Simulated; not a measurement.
# Ca2Mo2O8, PBE with spin-orbit coupling: a self-consistent calculation at fixed positions

Program: an electronic-structure code (development build), plane waves with its own PAW datasets. The cell is strained, with displaced atoms. It was generated, and needn't be a real material.

## Input

Lengths are in Å, energies in eV and positions fractional. Keys for the starting density, mixing and convergence are left out.

```yaml
crystal:
  lattice:
    - [-2.5905832, 5.54366181, 2.58502508]
    - [2.44731828, -5.54491657, 2.53062096]
    - [2.46180458, 5.48471233, -2.58982159]
  atoms:
    - { symbol: Ca, position: [0.61381541, 0.25586029, 0.86733458] }
    - { symbol: Ca, position: [0.3933184, 0.7544722, 0.13755599] }
    - { symbol: Mo, position: [0.10992529, 0.24841075, 0.36648376] }
    - { symbol: Mo, position: [0.88087477, 0.7439331, 0.62174753] }
    - { symbol: O, position: [0.17877047, 0.12961794, 0.8798095] }
    - { symbol: O, position: [0.75387823, 0.38701735, 0.56084803] }
    - { symbol: O, position: [0.81667027, 0.86859829, 0.11807928] }
    - { symbol: O, position: [0.25710416, 0.62875378, 0.44040975] }
    - { symbol: O, position: [0.04944384, 0.31016161, 0.70871574] }
    - { symbol: O, position: [0.40138774, 0.18205251, 0.22687657] }
    - { symbol: O, position: [0.94442476, 0.66291758, 0.28944717] }
    - { symbol: O, position: [0.60618498, 0.8384844, 0.7926225] }
kpoints:
  mp_grid: { grid: [4, 5, 4], shift: [0.5, 0.5, 0.0] }
magnetization:
  noncollinear: true
  spin_orbit: true
scf:
  occupations: { method: gaussian, width: 0.0406 }
hamiltonian:
  pseudopotentials: { kind: paw_fr }
  xc: pbe
basis:
  ecutwfc: 420
```

## Result

- Free energy: -18092.7475 eV per cell, -1507.7290 eV per atom (its zero depends on the PAW datasets)
- Energy extrapolated to zero smearing: -18092.7475 eV per cell
- Valence electrons: 96
- k-points at the start of the run: 40
- Spin: spinor wavefunctions, with every site's spin moment under 0.01 μB

Electrons near each atom are the smooth valence density's integral over a sphere (radii in Å: Ca 1.40, Mo 1.40, O 0.95). The spheres may overlap, only waves up to 11 Å⁻¹ are summed, and the values aren't ionic charges.

| Atom | Electrons |
|---|---|
| Ca 1 | 8.66 |
| Ca 2 | 8.69 |
| Mo 3 | 14.93 |
| Mo 4 | 15.25 |
| O 5 | 5.99 |
| O 6 | 6.08 |
| O 7 | 6.06 |
| O 8 | 6.00 |
| O 9 | 5.68 |
| O 10 | 5.64 |
| O 11 | 5.78 |
| O 12 | 5.65 |

Long-wave Fourier components of the smooth valence density, as its integral over the cell times exp(-iG·r), in electrons:

| h k l | d, Å | Re | Im |
|---|---|---|---|
| 1 -1 1 | 5.513 | 3.78 | 1.20 |
| 0 1 -1 | 4.641 | 10.7 | -0.91 |
| 1 0 0 | 4.637 | 9.99 | 1.15 |
| 1 -1 0 | 4.522 | 6.91 | 0.15 |
| 0 0 1 | 4.442 | -6.88 | -0.68 |
| 1 0 -1 | 3.613 | -1.83 | -0.06 |
| 0 1 0 | 3.471 | -0.41 | -0.28 |
| 2 -1 0 | 3.045 | 29.3 | 0.03 |
| 0 1 -2 | 2.999 | -26.1 | 1.31 |
| 1 -2 2 | 2.986 | -5.04 | -0.47 |
| 2 -1 1 | 2.983 | -4.23 | -0.33 |
| 2 -2 1 | 2.976 | 8.73 | 0.00 |
| 1 -2 1 | 2.961 | 25.6 | -0.92 |
| 1 0 1 | 2.914 | -26.4 | 0.31 |

This state isn't known to be the ground state.
